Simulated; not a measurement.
# S4GeHgCu2, r2SCAN: a self-consistent calculation at fixed positions

Program: an electronic-structure code (development build), plane waves with its own PAW datasets. The cell is strained, with displaced atoms. It was generated, and needn't be a real material.

## Input

Lengths are in Å, energies in eV and positions fractional. Keys for the starting density, mixing and convergence are left out.

```yaml
crystal:
  lattice:
    - [-0.102731, 5.454094, -0.126339]
    - [5.322542, -0.102731, 0.032276]
    - [2.578901, 2.797044, -5.309004]
  atoms:
    - { symbol: S, position: [0.40254, 0.394045, 0.743614] }
    - { symbol: S, position: [0.586187, 0.143117, 0.259075] }
    - { symbol: S, position: [0.888595, 0.879898, 0.714887] }
    - { symbol: S, position: [0.120367, 0.599775, 0.269746] }
    - { symbol: Ge, position: [0.496095, 0.52043, 0.996542] }
    - { symbol: Hg, position: [0.015152, 0.983951, 0.002491] }
    - { symbol: Cu, position: [0.748938, 0.222627, 0.507483] }
    - { symbol: Cu, position: [0.243458, 0.749675, 0.512923] }
kpoints:
  mp_grid: { grid: [4, 4, 4], shift: [0.5, 0.0, 0.5] }
magnetization:
  spin_polarized: false
scf:
  occupations: { method: fermi_dirac, width: 0.1493 }
  lower_state_search: "off"
hamiltonian:
  pseudopotentials: { kind: paw }
  xc: r2scan
basis:
  ecutwfc: 500
```

## Result

- Free energy: -35019.0161 eV per cell, -4377.3770 eV per atom (its zero depends on the PAW datasets)
- Energy extrapolated to zero smearing: -35019.0090 eV per cell
- Valence electrons: 96
- k-points at the start of the run: 32
- Spin: not polarised

Electrons near each atom are the smooth valence density's integral over a sphere (radii in Å: S 1.32, Ge 1.40, Hg 1.40, Cu 1.40). The spheres may overlap, only waves up to 11 Å⁻¹ are summed, and the values aren't ionic charges.

| Atom | Electrons |
|---|---|
| S 1 | 5.52 |
| S 2 | 5.46 |
| S 3 | 5.61 |
| S 4 | 5.54 |
| Ge 5 | 13.26 |
| Hg 6 | 18.77 |
| Cu 7 | 18.88 |
| Cu 8 | 18.95 |

Long-wave Fourier components of the smooth valence density, as the integral over the cell of the density times exp(-iG·r), in electrons:

| h k l | d, Å | Re | Im |
|---|---|---|---|
| 0 0 1 | 5.258 | -7.56 | 2.11 |
| 1 0 1 | 4.930 | 2.88 | -2.35 |
| 0 1 0 | 4.767 | 6.46 | 2.78 |
| 1 0 0 | 4.748 | 4.34 | -2.23 |
| 0 1 1 | 4.726 | -0.19 | 2.31 |
| 1 -1 0 | 3.880 | -6.47 | -0.44 |
| 1 1 1 | 3.736 | -6.40 | -1.49 |
| 1 -1 1 | 3.184 | 51.5 | 6.47 |
| 1 1 2 | 3.080 | 51.9 | -12.1 |
| 1 -1 -1 | 3.063 | 51.4 | -11.5 |
| 1 1 0 | 3.011 | 51.3 | 12.6 |
| 1 0 2 | 3.011 | 4.03 | -2.28 |
| 0 1 -1 | 2.941 | 1.43 | 1.90 |
| 0 1 2 | 2.913 | 7.49 | 1.08 |

This state isn't known to be the ground state.
